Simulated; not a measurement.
# Ni3VSe4Sb2Tl2, revPBE: a self-consistent calculation at fixed positions

Program: an electronic-structure code (development build), plane waves with its own PAW datasets. The cell is a stack of two films. It was generated, and needn't be a real material.

## Input

Lengths are in Å, energies in eV and positions fractional. Keys for the starting density, mixing and convergence are left out.

```yaml
crystal:
  lattice:
    - [3.979692, -0.067695, -0.016943]
    - [0.837728, 4.142614, 0.030208]
    - [-0.074931, 0.136609, 18.360054]
  atoms:
    - { symbol: Ni, position: [0.992205, 0.585727, 0.136862] }
    - { symbol: Ni, position: [0.557358, 0.426973, 0.057592] }
    - { symbol: Ni, position: [0.332592, 0.016761, 0.101555] }
    - { symbol: V, position: [0.915363, 0.834678, 0.018762] }
    - { symbol: Se, position: [0.943269, 0.847505, 0.709849] }
    - { symbol: Se, position: [0.486773, 0.866838, 0.295348] }
    - { symbol: Se, position: [0.983586, 0.817332, 0.266752] }
    - { symbol: Se, position: [0.524519, 0.83974, 0.659772] }
    - { symbol: Sb, position: [0.995746, 0.314402, 0.480352] }
    - { symbol: Sb, position: [0.509932, 0.367872, 0.891301] }
    - { symbol: Tl, position: [0.502281, 0.80666, 0.487674] }
    - { symbol: Tl, position: [0.99925, 0.812117, 0.886991] }
kpoints:
  mp_grid: { grid: [5, 4, 1], shift: [0.5, 0.5, 0.5] }
magnetization:
  spin_polarized: false
scf:
  occupations: { method: fermi_dirac }
  lower_state_search: "off"
hamiltonian:
  pseudopotentials: { kind: paw }
  xc: revpbe
total_charge: 1
basis:
  ecutwfc: 420
```

## Result

- Free energy: -78226.3743 eV per cell, -6518.8645 eV per atom (its zero depends on the PAW datasets)
- Energy extrapolated to zero smearing: -78226.1627 eV per cell
- Valence electrons: 186
- k-points at the start of the run: 10
- Spin: not polarised

Electrons near each atom are the smooth valence density's integral over a sphere (radii in Å: Ni 1.38, V 1.40, Se 1.40, Sb 1.40, Tl 1.40). The spheres may overlap, only waves up to 11 Å⁻¹ are summed, and the values aren't ionic charges.

| Atom | Electrons |
|---|---|
| Ni 1 | 17.37 |
| Ni 2 | 17.50 |
| Ni 3 | 17.42 |
| V 4 | 12.01 |
| Se 5 | 15.60 |
| Se 6 | 15.64 |
| Se 7 | 15.65 |
| Se 8 | 15.60 |
| Sb 9 | 13.10 |
| Sb 10 | 13.14 |
| Tl 11 | 11.39 |
| Tl 12 | 11.58 |

Long-wave Fourier components of the smooth valence density, as its integral over the cell times exp(-iG·r), in electrons:

| h k l | d, Å | Re | Im |
|---|---|---|---|
| 0 0 1 | 18.358 | 30.6 | -19.4 |
| 0 0 2 | 9.179 | 10.0 | -27.2 |
| 0 0 3 | 6.119 | 3.87 | -15.4 |
| 0 0 4 | 4.590 | -1.19 | -4.87 |
| 0 1 0 | 4.156 | 16.1 | 49.0 |
| 0 1 1 | 4.067 | -10.3 | -2.15 |
| 0 1 -1 | 4.040 | -18.7 | -6.92 |
| 1 0 0 | 3.914 | 1.18 | 5.55 |
| 1 0 -1 | 3.837 | 11.8 | 2.04 |
| 1 0 1 | 3.819 | -9.47 | -6.03 |
| 0 1 2 | 3.808 | -10.5 | -34.2 |
| 0 1 -2 | 3.764 | -33.4 | -30.2 |
| 0 0 5 | 3.672 | -83.3 | -40.7 |
| 1 0 -2 | 3.615 | -8.57 | -0.12 |

This state isn't known to be the ground state.
